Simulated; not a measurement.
# Ge2Au2Y2, r2SCAN0: a self-consistent calculation at fixed positions

Program: an electronic-structure code (development build), plane waves with its own PAW datasets. The cell is a crystal's, with a point defect. It was generated, and needn't be a real material.

## Input

Lengths are in Å, energies in eV and positions fractional. Keys for the starting density, mixing and convergence are left out.

```yaml
crystal:
  lattice:
    - [2.205022, 3.718852, -0.019537]
    - [-2.166239, 3.696461, -0.012542]
    - [-0.011592, -0.030695, 7.422138]
  atoms:
    - { symbol: Ge, position: [0.318336, 0.341137, 0.84075] }
    - { symbol: Ge, position: [0.671822, 0.659874, 0.308716] }
    - { symbol: Au, position: [0.323871, 0.332737, 0.2456] }
    - { symbol: "Y", position: [0.666, 0.681361, 0.748618] }
    - { symbol: "Y", position: [0.99044, 0.023619, 0.038286] }
    - { symbol: Au, position: [0.992467, 0.991927, 0.538804] }
kpoints:
  mp_grid: { grid: [3, 3, 2], shift: [0, 0, 0] }
magnetization:
  spin_polarized: false
scf:
  occupations: { method: gaussian, width: 0.1213 }
hamiltonian:
  pseudopotentials: { kind: paw }
  xc: r2scan0
basis:
  ecutwfc: 500
```

## Result

The hybrid ran on the mesh above. Its free energy and density were then corrected to a 5×5×3 mesh, by adding the change that an r2SCAN run showed between the two meshes.

- Free energy: -42645.1288 eV per cell, -7107.5215 eV per atom (its zero depends on the PAW datasets)
- Valence electrons: 88
- k-points at the start of the run: 10
- Spin: not polarised

Electrons near each atom are the smooth valence density's integral over a sphere (radii in Å: Ge 1.40, Au 1.40, Y 1.40). The spheres may overlap, only waves up to 11 Å⁻¹ are summed, and the values aren't ionic charges.

| Atom | Electrons |
|---|---|
| Ge 1 | 13.43 |
| Ge 2 | 13.04 |
| Au 3 | 18.13 |
| Y 4 | 9.20 |
| Y 5 | 8.93 |
| Au 6 | 17.85 |

Long-wave Fourier components of the smooth valence density, as the integral over the cell of the density times exp(-iG·r), in electrons:

| h k l | d, Å | Re | Im |
|---|---|---|---|
| 0 0 1 | 7.422 | -4.99 | -7.09 |
| 1 0 0 | 3.783 | 1.23 | -6.11 |
| 0 1 0 | 3.749 | -1.06 | -6.41 |
| 0 0 2 | 3.711 | -14.9 | 6.74 |
| 1 1 0 | 3.707 | -2.38 | 6.73 |
| 1 0 -1 | 3.380 | -7.24 | -14.4 |
| 1 0 1 | 3.361 | -7.79 | -3.57 |
| 0 1 -1 | 3.348 | -6.61 | -15.7 |
| 0 1 1 | 3.344 | -9.46 | -3.59 |
| 1 1 -1 | 3.328 | -7.45 | 1.06 |
| 1 1 1 | 3.305 | -8.79 | 11.9 |
| 1 0 -2 | 2.658 | 22.7 | 16.6 |
| 1 0 2 | 2.640 | 26.7 | -9.28 |
| 0 1 -2 | 2.639 | 24.2 | 16.6 |

This state isn't known to be the ground state.
